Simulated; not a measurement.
# CuS2Cl2, a composed functional: a self-consistent calculation at fixed positions

Program: an electronic-structure code (development build), plane waves with its own PAW datasets. The cell is a known structure type with other elements put in, at an estimated volume. It was generated, and needn't be a real material.

## Input

Lengths are in Å, energies in eV and positions fractional. Keys for the starting density, mixing and convergence are left out.

```yaml
crystal:
  lattice:
    - [-4.1907295, 0.0, 0.0]
    - [0.0, -4.38664117, 4.32802649]
    - [0.0, 4.38664117, 4.32802649]
  atoms:
    - { symbol: Cu, position: [0.0, 0.0, 0.0], spin: 1.0 }
    - { symbol: S, position: [0.0, 0.75, 0.25] }
    - { symbol: S, position: [0.0, 0.25, 0.75] }
    - { symbol: Cl, position: [0.5, 0.226, 0.226] }
    - { symbol: Cl, position: [0.5, 0.774, 0.774] }
kpoints:
  mp_grid: { grid: [4, 3, 3], shift: [0, 0, 0] }
magnetization:
  spin_polarized: true
scf:
  occupations: { method: fermi_dirac, width: 0.0549 }
hamiltonian:
  pseudopotentials: { kind: paw }
  xc:
    exchange: pbe
    correlation: pbe
    exx: { coeff: 0.406, omega: 0.337 }
basis:
  ecutwfc: 420
```

## Result

- Free energy: -10586.8560 eV per cell, -2117.3712 eV per atom (its zero depends on the PAW datasets)
- Energy extrapolated to zero smearing: -10586.8560 eV per cell
- Valence electrons: 45
- k-points at the start of the run: 12
- Spin: collinear
- Total spin moment of the cell: about 5.0 μB

Electrons near each atom are the smooth valence density's integral over a sphere (radii in Å: Cu 1.40, S 1.32, Cl 1.28). The spheres may overlap, only waves up to 11 Å⁻¹ are summed, and the values aren't ionic charges. The spin moments are the program's own, from other spheres that don't overlap.

| Atom | Electrons | Spin moment, μB |
|---|---|---|
| Cu 1 | 18.33 | 0.69 |
| S 2 | 4.81 | 1.05 |
| S 3 | 4.81 | 1.05 |
| Cl 4 | 6.11 | 0.28 |
| Cl 5 | 6.11 | 0.28 |

Long-wave Fourier components of the smooth valence density, as its integral over the cell times exp(-iG·r), in electrons:

| h k l | d, Å | Re | Im |
|---|---|---|---|
| 0 0 1 | 6.162 | 19.3 | 0.00 |
| 0 1 0 | 6.162 | 19.3 | 0.00 |
| 0 1 -1 | 4.387 | 19.1 | 0.00 |
| 0 1 1 | 4.328 | 14.2 | 0.00 |
| 1 0 0 | 4.191 | 13.6 | 0.00 |
| 1 0 1 | 3.465 | 14.0 | 0.00 |
| 1 0 -1 | 3.465 | 14.0 | 0.00 |
| 1 1 0 | 3.465 | 14.0 | 0.00 |
| 1 -1 0 | 3.465 | 14.0 | 0.00 |
| 0 0 2 | 3.081 | 2.65 | 0.00 |
| 0 2 0 | 3.081 | 2.65 | 0.00 |
| 1 1 -1 | 3.030 | 2.48 | 0.00 |
| 1 -1 1 | 3.030 | 2.48 | 0.00 |
| 1 1 1 | 3.011 | 26.4 | 0.00 |

This state isn't known to be the ground state.
